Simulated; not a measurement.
# Nb4I2, a composed functional: a self-consistent calculation at fixed positions

Program: an electronic-structure code (development build), plane waves with its own PAW datasets. The cell is a known structure type with other elements put in, at an estimated volume. It was generated, and needn't be a real material.

## Input

Lengths are in Å, energies in eV and positions fractional. Keys for the starting density, mixing and convergence are left out.

```yaml
crystal:
  lattice:
    - [6.27127808, 0.0, 0.0]
    - [0.0, 6.27127808, 0.0]
    - [0.0, 0.0, 3.84783497]
  atoms:
    - { symbol: Nb, position: [0.296, 0.296, 0.0] }
    - { symbol: Nb, position: [0.204, 0.796, 0.5] }
    - { symbol: Nb, position: [0.704, 0.704, 0.0] }
    - { symbol: Nb, position: [0.796, 0.204, 0.5] }
    - { symbol: I, position: [0.0, 0.0, 0.0] }
    - { symbol: I, position: [0.5, 0.5, 0.5] }
kpoints:
  mp_grid: { grid: [3, 3, 5], shift: [0.5, 0.5, 0.0] }
magnetization:
  spin_polarized: false
scf:
  occupations: { method: fermi_dirac }
  lower_state_search: "off"
hamiltonian:
  pseudopotentials: { kind: paw }
  xc: { exchange: rpbe, correlation: pbe }
basis:
  ecutwfc: 420
```

## Result

- Free energy: -33270.7389 eV per cell, -5545.1231 eV per atom (its zero depends on the PAW datasets)
- Energy extrapolated to zero smearing: -33270.5823 eV per cell
- Valence electrons: 86
- k-points at the start of the run: 9
- Spin: not polarised

Electrons near each atom are the smooth valence density's integral over a sphere (radii in Å: Nb 1.40, I 1.40). The spheres may overlap, only waves up to 11 Å⁻¹ are summed, and the values aren't ionic charges.

| Atom | Electrons |
|---|---|
| Nb 1 | 11.30 |
| Nb 2 | 11.30 |
| Nb 3 | 11.30 |
| Nb 4 | 11.30 |
| I 5 | 15.59 |
| I 6 | 15.59 |

Long-wave Fourier components of the smooth valence density, as its integral over the cell times exp(-iG·r), in electrons:

| h k l | d, Å | Re | Im |
|---|---|---|---|
| 1 1 0 | 4.434 | 28.8 | 0.00 |
| 1 -1 0 | 4.434 | 28.8 | 0.00 |
| 0 1 1 | 3.280 | 13.0 | 0.00 |
| 0 1 -1 | 3.280 | 13.0 | 0.00 |
| 1 0 1 | 3.280 | 13.0 | 0.00 |
| 1 0 -1 | 3.280 | 13.0 | 0.00 |
| 0 2 0 | 3.136 | -2.77 | 0.00 |
| 2 0 0 | 3.136 | -2.77 | 0.00 |
| 1 1 1 | 2.906 | -23.9 | 0.00 |
| 1 1 -1 | 2.906 | -23.9 | 0.00 |
| 1 -1 1 | 2.906 | 23.9 | 0.00 |
| 1 -1 -1 | 2.906 | 23.9 | 0.00 |
| 1 2 0 | 2.805 | 13.1 | 0.00 |
| 1 -2 0 | 2.805 | -13.1 | 0.00 |

This state isn't known to be the ground state.
